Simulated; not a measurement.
# NaEuTe2, a composed functional: a self-consistent calculation at fixed positions

Program: an electronic-structure code (development build), plane waves with its own PAW datasets. The cell is a known structure type with other elements put in, then strained and with its atoms displaced. It was generated, and needn't be a real material.

## Input

Lengths are in Å, energies in eV and positions fractional. Keys for the starting density, mixing and convergence are left out.

```yaml
crystal:
  lattice:
    - [4.505957, 0.040447, -0.105132]
    - [-2.21795, 3.710651, 0.058207]
    - [-2.428359, 1.234991, 7.708227]
  atoms:
    - { symbol: Na, position: [0.03752, 0.054806, 0.03083] }
    - { symbol: Eu, position: [0.535485, 0.513101, 0.488582] }
    - { symbol: Te, position: [0.187606, 0.715164, 0.717818] }
    - { symbol: Te, position: [0.827228, 0.265043, 0.269775] }
kpoints:
  mp_grid: { grid: [5, 5, 3], shift: [0.0, 0.5, 0.5] }
magnetization:
  spin_polarized: false
scf:
  occupations: { method: gaussian, width: 0.0279 }
  lower_state_search: "off"
hamiltonian:
  pseudopotentials: { kind: paw }
  xc: { exchange: { slater: 0.86, rpw86: 0.14 }, correlation: pbe }
basis:
  ecutwfc: 420
```

## Result

- Free energy: -23607.8368 eV per cell, -5901.9592 eV per atom (its zero depends on the PAW datasets)
- Energy extrapolated to zero smearing: -23607.8173 eV per cell
- Valence electrons: 58
- k-points at the start of the run: 38
- Spin: not polarised

Electrons near each atom are the smooth valence density's integral over a sphere (radii in Å: Na 1.40, Eu 1.40, Te 1.40). The spheres may overlap, only waves up to 11 Å⁻¹ are summed, and the values aren't ionic charges.

| Atom | Electrons |
|---|---|
| Na 1 | 8.23 |
| Eu 2 | 14.78 |
| Te 3 | 14.16 |
| Te 4 | 14.20 |

Long-wave Fourier components of the smooth valence density, as its integral over the cell times exp(-iG·r), in electrons:

| h k l | d, Å | Re | Im |
|---|---|---|---|
| 0 0 1 | 7.647 | -11.7 | -2.87 |
| 0 0 2 | 3.824 | -3.26 | -2.76 |
| 1 0 0 | 3.807 | 5.43 | 0.43 |
| 1 -1 -1 | 3.797 | -6.99 | 4.97 |
| 1 0 -1 | 3.725 | -3.34 | -1.77 |
| 0 1 0 | 3.680 | -7.91 | -1.70 |
| 1 -1 0 | 3.582 | -2.69 | 1.48 |
| 0 1 1 | 3.551 | -3.27 | -5.83 |
| 1 -1 -2 | 3.245 | 35.5 | -3.36 |
| 1 0 1 | 3.160 | 32.1 | -4.45 |
| 0 1 -1 | 3.122 | 35.9 | -2.09 |
| 1 0 -2 | 3.025 | -4.53 | 4.76 |
| 0 1 2 | 2.900 | 3.97 | -3.75 |
| 1 -1 1 | 2.878 | 5.09 | -0.44 |

This state isn't known to be the ground state.
